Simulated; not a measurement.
# Li2Mn4O8, r2SCAN: a self-consistent calculation at fixed positions

Program: an electronic-structure code (development build), plane waves with its own PAW datasets. The cell is strained, with displaced atoms. It was generated, and needn't be a real material.

## Input

Lengths are in Å, energies in eV and positions fractional. Keys for the starting density, mixing and convergence are left out.

```yaml
crystal:
  lattice:
    - [0.116567, 4.050964, 4.004425]
    - [4.135884, -0.066114, 4.187105]
    - [4.111861, 4.209622, -0.042091]
  atoms:
    - { symbol: Li, position: [0.109122, 0.124055, 0.131243] }
    - { symbol: Li, position: [0.866963, 0.882395, 0.878854] }
    - { symbol: Mn, position: [0.503209, 0.456204, 0.529215] }
    - { symbol: Mn, position: [0.002595, 0.473438, 0.503214] }
    - { symbol: Mn, position: [0.502156, 0.513535, 0.965392] }
    - { symbol: Mn, position: [0.527322, 0.967085, 0.506358] }
    - { symbol: O, position: [0.261318, 0.218879, 0.274392] }
    - { symbol: O, position: [0.249118, 0.728495, 0.745122] }
    - { symbol: O, position: [0.292553, 0.221892, 0.708942] }
    - { symbol: O, position: [0.726447, 0.292231, 0.776463] }
    - { symbol: O, position: [0.674454, 0.307833, 0.251409] }
    - { symbol: O, position: [0.75009, 0.701462, 0.743713] }
    - { symbol: O, position: [0.318818, 0.678461, 0.206602] }
    - { symbol: O, position: [0.755542, 0.743992, 0.279117] }
kpoints:
  mp_grid: { grid: [4, 4, 4], shift: [0.5, 0.0, 0.5] }
magnetization:
  spin_polarized: false
scf:
  occupations: { method: fermi_dirac }
  lower_state_search: "off"
hamiltonian:
  pseudopotentials: { kind: paw }
  xc: r2scan
basis:
  ecutwfc: 500
```

## Result

- Free energy: -20573.6640 eV per cell, -1469.5474 eV per atom (its zero depends on the PAW datasets)
- Energy extrapolated to zero smearing: -20573.3637 eV per cell
- Valence electrons: 114
- k-points at the start of the run: 32
- Spin: not polarised

Electrons near each atom are the smooth valence density's integral over a sphere (radii in Å: Li 1.40, Mn 1.40, O 0.95). The spheres may overlap, only waves up to 11 Å⁻¹ are summed, and the values aren't ionic charges.

| Atom | Electrons |
|---|---|
| Li 1 | 3.39 |
| Li 2 | 3.85 |
| Mn 3 | 15.45 |
| Mn 4 | 15.31 |
| Mn 5 | 16.97 |
| Mn 6 | 15.43 |
| O 7 | 5.65 |
| O 8 | 5.68 |
| O 9 | 5.76 |
| O 10 | 5.87 |
| O 11 | 5.74 |
| O 12 | 5.80 |
| O 13 | 5.75 |
| O 14 | 5.70 |

Long-wave Fourier components of the smooth valence density, as the integral over the cell of the density times exp(-iG·r), in electrons:

| h k l | d, Å | Re | Im |
|---|---|---|---|
| 0 1 0 | 4.854 | -27.6 | -2.04 |
| 0 0 1 | 4.814 | -23.3 | 5.69 |
| 1 1 1 | 4.754 | 28.2 | 2.45 |
| 1 0 0 | 4.575 | -28.2 | 2.54 |
| 1 0 1 | 4.158 | -0.60 | -3.68 |
| 1 1 0 | 4.110 | -0.04 | -1.34 |
| 0 1 1 | 4.063 | -1.45 | 1.04 |
| 0 1 -1 | 3.007 | 2.89 | 7.79 |
| 1 2 1 | 2.942 | -6.13 | 5.24 |
| 1 1 2 | 2.941 | -4.08 | 0.96 |
| 1 -1 0 | 2.872 | 6.62 | -2.10 |
| 2 1 1 | 2.846 | -4.24 | 8.77 |
| 1 0 -1 | 2.840 | 3.57 | 1.27 |
| 1 0 2 | 2.546 | -19.5 | 1.84 |

This state isn't known to be the ground state. Spin polarisation was switched off, and a magnetic state may lie much lower.
